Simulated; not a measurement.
# O6TmSn, PBE +U: a self-consistent calculation at fixed positions

Program: an electronic-structure code (development build), plane waves with its own PAW datasets. The cell is a known structure type with other elements put in, at an estimated volume. It was generated, and needn't be a real material.

## Input

Lengths are in Å, energies in eV and positions fractional. Keys for the starting density, mixing and convergence are left out.

```yaml
crystal:
  lattice:
    - [5.23163969, 0.0, 0.0]
    - [-2.61581934, 4.53073855, 0.0]
    - [-2.61581934, 1.51024618, 4.65354842]
  atoms:
    - { symbol: O, position: [0.421, 0.981, 0.249] }
    - { symbol: O, position: [0.019, 0.191, 0.249] }
    - { symbol: O, position: [0.809, 0.579, 0.249] }
    - { symbol: O, position: [0.579, 0.019, 0.751] }
    - { symbol: O, position: [0.981, 0.809, 0.751] }
    - { symbol: O, position: [0.191, 0.421, 0.751] }
    - { symbol: Tm, position: [0.5, 0.5, 0.5] }
    - { symbol: Sn, position: [0.0, 0.0, 0.0] }
kpoints:
  mp_grid: { grid: [4, 4, 4], shift: [0.0, 0.0, 0.5] }
magnetization:
  spin_polarized: true
scf:
  occupations: { method: fermi_dirac }
hamiltonian:
  pseudopotentials: { kind: paw }
  xc: pbe
  hubbard:
    projectors: all-electron-ortho-atomic
    sites:
      - { species: Tm, l: f, u_eff: 3.67 }
      - { species: O, l: p, u_eff: 1.22 }
basis:
  ecutwfc: 420
```

## Result

- Free energy: -22327.3223 eV per cell, -2790.9153 eV per atom (its zero depends on the PAW datasets)
- Energy extrapolated to zero smearing: -22327.2607 eV per cell
- Valence electrons: 73
- k-points at the start of the run: 32 (the crystal's symmetry wasn't imposed)
- Spin: collinear
- Total spin moment of the cell: about 7.0 μB

Electrons near each atom are the smooth valence density's integral over a sphere (radii in Å: O 0.95, Tm 1.40, Sn 1.40). The spheres may overlap, only waves up to 11 Å⁻¹ are summed, and the values aren't ionic charges. The spin moments are the program's own, from other spheres that don't overlap.

| Atom | Electrons | Spin moment, μB |
|---|---|---|
| O 1 | 5.47 | 0.77 |
| O 2 | 5.48 | 0.76 |
| O 3 | 5.47 | 0.77 |
| O 4 | 5.47 | 0.77 |
| O 5 | 5.48 | 0.76 |
| O 6 | 5.47 | 0.77 |
| Tm 7 | 20.56 | 1.90 |
| Sn 8 | 13.14 | 0.00 |

Long-wave Fourier components of the smooth valence density, as its integral over the cell times exp(-iG·r), in electrons:

| h k l | d, Å | Re | Im |
|---|---|---|---|
| 0 0 1 | 4.654 | -8.10 | 0.00 |
| 0 1 0 | 4.309 | -3.13 | 0.00 |
| 1 0 0 | 4.309 | -3.14 | 0.00 |
| 1 -1 -1 | 4.309 | -3.14 | 0.00 |
| 0 1 1 | 3.800 | 23.6 | 0.00 |
| 1 0 -1 | 3.800 | 23.6 | 0.00 |
| 1 -1 0 | 3.800 | 23.6 | 0.00 |
| 0 1 -1 | 2.765 | 25.4 | 0.00 |
| 1 0 1 | 2.765 | 25.4 | 0.00 |
| 1 -1 -2 | 2.765 | 25.4 | 0.00 |
| 1 1 0 | 2.616 | 10.9 | 0.00 |
| 1 -2 -1 | 2.616 | 10.9 | 0.00 |
| 2 -1 -1 | 2.616 | 10.9 | 0.00 |
| 0 1 2 | 2.377 | -10.3 | 0.00 |

This state isn't known to be the ground state. An open f shell has many self-consistent states, and a run often ends in a higher one.
